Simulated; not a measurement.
# O6B2Tl6, a composed functional: a self-consistent calculation at fixed positions

Program: an electronic-structure code (development build), plane waves with its own PAW datasets. The cell is a slab in vacuum. It was generated, and needn't be a real material.

## Input

Lengths are in Å, energies in eV and positions fractional. Keys for the starting density, mixing and convergence are left out.

```yaml
crystal:
  lattice:
    - [9.453977, 0.0, 0.0]
    - [-4.894265, 8.015244, 0.0]
    - [0.0, 0.0, 13.379436]
  atoms:
    - { symbol: O, position: [0.569747, 0.175806, 0.209785] }
    - { symbol: O, position: [0.423739, 0.58472, 0.0784] }
    - { symbol: O, position: [0.864355, 0.421773, 0.216159] }
    - { symbol: O, position: [0.432974, 0.853917, 0.069348] }
    - { symbol: O, position: [0.595411, 0.438886, 0.213108] }
    - { symbol: O, position: [0.160186, 0.587032, 0.074467] }
    - { symbol: B, position: [0.6792, 0.348246, 0.212012] }
    - { symbol: B, position: [0.343343, 0.679181, 0.073596] }
    - { symbol: Tl, position: [0.307097, 0.361977, 0.210084] }
    - { symbol: Tl, position: [0.950174, 0.303008, 0.071985] }
    - { symbol: Tl, position: [0.670116, 0.961599, 0.213435] }
    - { symbol: Tl, position: [0.700823, 0.647139, 0.074807] }
    - { symbol: Tl, position: [0.056792, 0.708356, 0.2166] }
    - { symbol: Tl, position: [0.367759, 0.055718, 0.0721] }
kpoints:
  mp_grid: { grid: [3, 3, 1], shift: [0.0, 0.5, 0.0] }
magnetization:
  spin_polarized: false
scf:
  occupations: { method: fermi_dirac }
  lower_state_search: "off"
hamiltonian:
  pseudopotentials: { kind: paw }
  xc: { exchange: r2scan, correlation: pbe }
basis:
  ecutwfc: 500
```

## Result

- Free energy: -72466.0263 eV per cell, -5176.1447 eV per atom (its zero depends on the PAW datasets)
- Energy extrapolated to zero smearing: -72466.0263 eV per cell
- Valence electrons: 120
- k-points at the start of the run: 5
- Spin: not polarised

Electrons near each atom are the smooth valence density's integral over a sphere (radii in Å: O 0.95, B 1.15, Tl 1.40). The spheres may overlap, only waves up to 11 Å⁻¹ are summed, and the values aren't ionic charges.

| Atom | Electrons |
|---|---|
| O 1 | 5.81 |
| O 2 | 5.79 |
| O 3 | 5.73 |
| O 4 | 5.82 |
| O 5 | 5.79 |
| O 6 | 5.75 |
| B 7 | 4.52 |
| B 8 | 4.56 |
| Tl 9 | 11.14 |
| Tl 10 | 11.15 |
| Tl 11 | 11.10 |
| Tl 12 | 11.16 |
| Tl 13 | 11.15 |
| Tl 14 | 11.18 |

Long-wave Fourier components of the smooth valence density, as its integral over the cell times exp(-iG·r), in electrons:

| h k l | d, Å | Re | Im |
|---|---|---|---|
| 0 0 1 | 13.379 | 65.5 | -82.5 |
| 1 -1 0 | 8.217 | -16.1 | 0.01 |
| 1 0 0 | 8.069 | -15.4 | 1.58 |
| 0 1 0 | 8.015 | -16.2 | 0.11 |
| 1 -1 1 | 7.002 | -13.3 | 15.5 |
| 1 -1 -1 | 7.002 | -5.51 | -5.23 |
| 1 0 1 | 6.910 | -4.93 | 5.80 |
| 1 0 -1 | 6.910 | -14.9 | -14.0 |
| 0 1 1 | 6.876 | -11.9 | 16.5 |
| 0 1 -1 | 6.876 | -4.69 | -7.49 |
| 0 0 2 | 6.690 | -15.4 | -66.1 |
| 1 -1 2 | 5.188 | 3.41 | 19.3 |
| 1 -1 -2 | 5.188 | -2.50 | 2.03 |
| 1 0 2 | 5.150 | -1.88 | -0.42 |

This state isn't known to be the ground state.
